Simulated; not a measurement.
# Sn7Ce3Ni2, a composed functional: a self-consistent calculation at fixed positions

Program: an electronic-structure code (development build), plane waves with its own PAW datasets. The cell matches entry 1525310 of the Crystallography Open Database, at 1.022 times its volume per atom.

## Input

Lengths are in Å, energies in eV and positions fractional. Keys for the starting density, mixing and convergence are left out.

```yaml
crystal:
  lattice:
    - [2.29927011, 13.75532676, 0.0]
    - [2.29927011, -13.75532676, 0.0]
    - [0.0, 0.0, -4.59854022]
  atoms:
    - { symbol: Sn, position: [0.093, 0.907, 0.5] }
    - { symbol: Sn, position: [0.907, 0.093, 0.5] }
    - { symbol: Sn, position: [0.0, 0.0, 0.0] }
    - { symbol: Ce, position: [0.5, 0.5, 0.5] }
    - { symbol: Ce, position: [0.1847, 0.8153, 0.0] }
    - { symbol: Ce, position: [0.8153, 0.1847, 0.0] }
    - { symbol: Ni, position: [0.375, 0.625, 0.5] }
    - { symbol: Ni, position: [0.625, 0.375, 0.5] }
    - { symbol: Sn, position: [0.4107, 0.5893, 0.0] }
    - { symbol: Sn, position: [0.5893, 0.4107, 0.0] }
    - { symbol: Sn, position: [0.2813, 0.7187, 0.5] }
    - { symbol: Sn, position: [0.7187, 0.2813, 0.5] }
kpoints:
  mp_grid: { grid: [4, 4, 4], shift: [0.5, 0.5, 0.5] }
magnetization:
  spin_polarized: false
scf:
  occupations: { method: cold, width: 0.0234 }
  lower_state_search: standard
hamiltonian:
  pseudopotentials: { kind: paw }
  xc: { exchange: r2scan, correlation: pbe }
basis:
  ecutwfc: 500
```

## Result

- Free energy: -73730.1036 eV per cell, -6144.1753 eV per atom (its zero depends on the PAW datasets)
- Energy extrapolated to zero smearing: -73730.1037 eV per cell
- Valence electrons: 170
- k-points at the start of the run: 12
- Spin: not polarised

Electrons near each atom are the smooth valence density's integral over a sphere (radii in Å: Sn 1.40, Ce 1.40, Ni 1.38). The spheres may overlap, only waves up to 11 Å⁻¹ are summed, and the values aren't ionic charges.

| Atom | Electrons |
|---|---|
| Sn 1 | 12.36 |
| Sn 2 | 12.36 |
| Sn 3 | 12.22 |
| Ce 4 | 9.30 |
| Ce 5 | 9.23 |
| Ce 6 | 9.23 |
| Ni 7 | 17.91 |
| Ni 8 | 17.91 |
| Sn 9 | 12.34 |
| Sn 10 | 12.34 |
| Sn 11 | 12.38 |
| Sn 12 | 12.38 |

Long-wave Fourier components of the smooth valence density, as its integral over the cell times exp(-iG·r), in electrons:

| h k l | d, Å | Re | Im |
|---|---|---|---|
| 1 -1 0 | 13.755 | 6.76 | 0.00 |
| 2 -2 0 | 6.878 | -28.3 | 0.00 |
| 0 0 1 | 4.598 | -35.0 | 0.00 |
| 3 -3 0 | 4.585 | -19.1 | 0.00 |
| 0 1 0 | 4.536 | -17.7 | 0.00 |
| 1 0 0 | 4.536 | -17.7 | 0.00 |
| 1 -1 1 | 4.361 | 13.6 | 0.00 |
| 1 -1 -1 | 4.361 | 13.6 | 0.00 |
| 1 -2 0 | 4.111 | 22.3 | 0.00 |
| 2 -1 0 | 4.111 | 22.3 | 0.00 |
| 2 -2 1 | 3.823 | 20.3 | 0.00 |
| 2 -2 -1 | 3.823 | 20.3 | 0.00 |
| 2 -3 0 | 3.529 | 18.3 | 0.00 |
| 3 -2 0 | 3.529 | 18.3 | 0.00 |

This state isn't known to be the ground state.
